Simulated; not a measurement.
# C5SiPH11, PBE: a self-consistent calculation at fixed positions

Program: an electronic-structure code (development build), plane waves with its own PAW datasets. The system is an isolated atom, molecule or cluster in a periodic box.

## Input

Lengths are in Å, energies in eV and positions fractional. Keys for the starting density, mixing and convergence are left out.

```yaml
crystal:
  lattice:
    - [17.381349, 0.0, 0.0]
    - [0.0, 17.706778, 0.0]
    - [0.0, 0.0, 16.886467]
  atoms:
    - { symbol: C, position: [0.556233157, 0.458584054, 0.392713672] }
    - { symbol: C, position: [0.535430398, 0.470536642, 0.483301959] }
    - { symbol: C, position: [0.498051492, 0.538072201, 0.495713963] }
    - { symbol: C, position: [0.469432318, 0.550491338, 0.588281518] }
    - { symbol: Si, position: [0.374898247, 0.593244948, 0.583785878] }
    - { symbol: C, position: [0.557723261, 0.377483845, 0.37318723] }
    - { symbol: P, position: [0.617982685, 0.322449897, 0.403853888] }
    - { symbol: H, position: [0.618562815, 0.478580051, 0.383820715] }
    - { symbol: H, position: [0.525812503, 0.493766792, 0.358082253] }
    - { symbol: H, position: [0.546583008, 0.428896576, 0.526645544] }
    - { symbol: H, position: [0.485842099, 0.572009766, 0.45880754] }
    - { symbol: H, position: [0.473180051, 0.498509998, 0.614321012] }
    - { symbol: H, position: [0.518555324, 0.583122717, 0.615694955] }
    - { symbol: H, position: [0.328487089, 0.57196242, 0.516790433] }
    - { symbol: H, position: [0.381887345, 0.677550103, 0.582502833] }
    - { symbol: H, position: [0.337440178, 0.575826028, 0.661886114] }
    - { symbol: H, position: [0.509578679, 0.349215926, 0.338113886] }
    - { symbol: H, position: [0.671512911, 0.343259538, 0.451374868] }
kpoints:
  mp_grid: { grid: [1, 1, 1], shift: [0.0, 0.0, 0.0] }
magnetization:
  spin_polarized: false
scf:
  occupations: { method: methfessel_paxton, width: 0.0137 }
  lower_state_search: "off"
hamiltonian:
  pseudopotentials: { kind: paw }
  xc: pbe
basis:
  ecutwfc: 420
```

## Result

- Free energy: -2816.4797 eV per cell, -156.4711 eV per atom (its zero depends on the PAW datasets)
- Energy extrapolated to zero smearing: -2816.4797 eV per cell
- Valence electrons: 40
- k-points at the start of the run: 1
- Spin: not polarised

Electrons near each atom are the smooth valence density's integral over a sphere (radii in Å: C 1.06, Si 1.40, P 1.39, H 0.66). The spheres may overlap, only waves up to 11 Å⁻¹ are summed, and the values aren't ionic charges.

| Atom | Electrons |
|---|---|
| C 1 | 4.69 |
| C 2 | 4.47 |
| C 3 | 4.60 |
| C 4 | 4.48 |
| Si 5 | 4.27 |
| C 6 | 4.57 |
| P 7 | 5.60 |
| H 8 | 0.81 |
| H 9 | 1.00 |
| H 10 | 0.91 |
| H 11 | 1.17 |
| H 12 | 0.96 |
| H 13 | 0.82 |
| H 14 | 0.75 |
| H 15 | 0.72 |
| H 16 | 0.72 |
| H 17 | 0.80 |
| H 18 | 0.86 |

Long-wave Fourier components of the smooth valence density, as its integral over the cell times exp(-iG·r), in electrons:

| h k l | d, Å | Re | Im |
|---|---|---|---|
| 0 1 0 | 17.707 | -32.2 | -4.11 |
| 1 0 0 | 17.381 | -34.0 | 2.89 |
| 0 0 1 | 16.887 | -32.9 | -4.44 |
| 1 1 0 | 12.404 | 36.4 | 2.34 |
| 1 -1 0 | 12.404 | 19.6 | -4.63 |
| 0 1 1 | 12.220 | 18.0 | 5.01 |
| 0 1 -1 | 12.220 | 35.5 | 0.36 |
| 1 0 1 | 12.112 | 35.5 | 1.94 |
| 1 0 -1 | 12.112 | 20.6 | -6.41 |
| 1 1 1 | 9.997 | -28.3 | -5.09 |
| 1 1 -1 | 9.997 | -31.8 | 2.51 |
| 1 -1 1 | 9.997 | -28.9 | 2.02 |
| 1 -1 -1 | 9.997 | -4.26 | 4.12 |
| 0 2 0 | 8.853 | 16.1 | 2.24 |

This state isn't known to be the ground state.
